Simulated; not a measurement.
# LaSb, PBEsol: a self-consistent calculation at fixed positions

Program: an electronic-structure code (development build), plane waves with its own PAW datasets. The cell is a known structure type with other elements put in, then strained and with its atoms displaced. It was generated, and needn't be a real material.

## Input

Lengths are in Å, energies in eV and positions fractional. Keys for the starting density, mixing and convergence are left out.

```yaml
crystal:
  lattice:
    - [0.005459, 3.08989, 3.083142]
    - [3.083256, -0.020597, 3.109199]
    - [3.052196, 3.084886, 0.010463]
  atoms:
    - { symbol: La, position: [0.046511, 0.047327, 0.954305] }
    - { symbol: Sb, position: [0.568707, 0.485396, 0.515683] }
kpoints:
  mp_grid: { grid: [5, 5, 5], shift: [0.5, 0.0, 0.5] }
magnetization:
  spin_polarized: false
scf:
  occupations: { method: fermi_dirac, width: 0.0723 }
  lower_state_search: "off"
hamiltonian:
  pseudopotentials: { kind: paw }
  xc: pbesol
basis:
  ecutwfc: 420
```

## Result

- Free energy: -12571.3722 eV per cell, -6285.6861 eV per atom (its zero depends on the PAW datasets)
- Energy extrapolated to zero smearing: -12571.3700 eV per cell
- Valence electrons: 26
- k-points at the start of the run: 63
- Spin: not polarised

Electrons near each atom are the smooth valence density's integral over a sphere (radii in Å: La 1.40, Sb 1.40). The spheres may overlap, only waves up to 11 Å⁻¹ are summed, and the values aren't ionic charges.

| Atom | Electrons |
|---|---|
| La 1 | 8.33 |
| Sb 2 | 13.42 |

Long-wave Fourier components of the smooth valence density, as its integral over the cell times exp(-iG·r), in electrons:

| h k l | d, Å | Re | Im |
|---|---|---|---|
| 0 1 0 | 3.592 | -5.20 | -2.49 |
| 1 1 1 | 3.560 | -4.28 | 2.78 |
| 1 0 0 | 3.551 | -4.29 | 2.77 |
| 0 0 1 | 3.543 | -5.18 | 2.48 |
| 1 0 1 | 3.098 | 12.1 | -4.69 |
| 1 1 0 | 3.091 | 12.1 | -5.36 |
| 0 1 1 | 3.065 | 13.2 | -0.10 |
| 0 1 -1 | 2.193 | 7.99 | 0.14 |
| 1 2 1 | 2.189 | 7.68 | -3.30 |
| 1 -1 0 | 2.188 | 7.53 | -3.21 |
| 2 1 1 | 2.183 | 5.74 | -5.99 |
| 1 1 2 | 2.170 | 7.38 | -3.29 |
| 1 0 -1 | 2.163 | 7.59 | -3.12 |
| 1 -1 1 | 1.875 | -3.27 | 3.43 |

This state isn't known to be the ground state.
